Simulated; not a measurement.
# NiO3La, r2SCAN +U: a self-consistent calculation at fixed positions

Program: an electronic-structure code (development build), plane waves with its own PAW datasets. The cell is a known structure type with other elements put in, at an estimated volume. It was generated, and needn't be a real material.

## Input

Lengths are in Å, energies in eV and positions fractional. Keys for the starting density, mixing and convergence are left out.

```yaml
crystal:
  lattice:
    - [3.9392507, 0.0, 0.0]
    - [0.0, 3.9392507, 0.0]
    - [0.0, 0.0, 3.9392507]
  atoms:
    - { symbol: Ni, position: [0.0, 0.0, 0.0], spin: 3.0 }
    - { symbol: O, position: [0.5, 0.0, 0.0] }
    - { symbol: O, position: [0.0, 0.5, 0.0] }
    - { symbol: O, position: [0.0, 0.0, 0.5] }
    - { symbol: La, position: [0.5, 0.5, 0.5] }
kpoints:
  mp_grid: { grid: [5, 5, 5], shift: [0.5, 0.5, 0.5] }
magnetization:
  spin_polarized: true
scf:
  occupations: { method: fermi_dirac }
hamiltonian:
  pseudopotentials: { kind: paw }
  xc: r2scan
  hubbard:
    projectors: all-electron-ortho-atomic
    sites: [{ species: Ni, l: d, u_eff: 4.36 }]
basis:
  ecutwfc: 500
```

## Result

- Free energy: -13818.6589 eV per cell, -2763.7318 eV per atom (its zero depends on the PAW datasets)
- Energy extrapolated to zero smearing: -13818.6465 eV per cell
- Valence electrons: 47
- k-points at the start of the run: 10
- Spin: collinear
- Total spin moment of the cell: about 1.0 μB

Electrons near each atom are the smooth valence density's integral over a sphere (radii in Å: Ni 1.38, O 0.95, La 1.40). The spheres may overlap, only waves up to 11 Å⁻¹ are summed, and the values aren't ionic charges. The spin moments are the program's own, from other spheres that don't overlap.

| Atom | Electrons | Spin moment, μB |
|---|---|---|
| Ni 1 | 18.16 | 1.39 |
| O 2 | 5.67 | -0.15 |
| O 3 | 5.67 | -0.15 |
| O 4 | 5.67 | -0.15 |
| La 5 | 7.99 | 0.01 |

Eigenvalues of the Hubbard occupation matrices (spin up; spin down):

- Ni 1 3d: 0.89 0.89 1.00 1.00 1.00; 0.18 0.18 1.00 1.00 1.00

Long-wave Fourier components of the smooth valence density, as its integral over the cell times exp(-iG·r), in electrons:

| h k l | d, Å | Re | Im |
|---|---|---|---|
| 0 0 1 | 3.939 | 14.3 | 0.00 |
| 0 1 0 | 3.939 | 14.3 | 0.00 |
| 1 0 0 | 3.939 | 14.3 | 0.00 |
| 0 1 1 | 2.785 | 12.1 | 0.00 |
| 0 1 -1 | 2.785 | 12.1 | 0.00 |
| 1 0 1 | 2.785 | 12.1 | 0.00 |
| 1 0 -1 | 2.785 | 12.1 | 0.00 |
| 1 1 0 | 2.785 | 12.1 | 0.00 |
| 1 -1 0 | 2.785 | 12.1 | 0.00 |
| 1 1 1 | 2.274 | -1.38 | 0.00 |
| 1 1 -1 | 2.274 | -1.38 | 0.00 |
| 1 -1 1 | 2.274 | -1.38 | 0.00 |
| 1 -1 -1 | 2.274 | -1.38 | 0.00 |
| 0 0 2 | 1.970 | 20.4 | 0.00 |

This state isn't known to be the ground state.
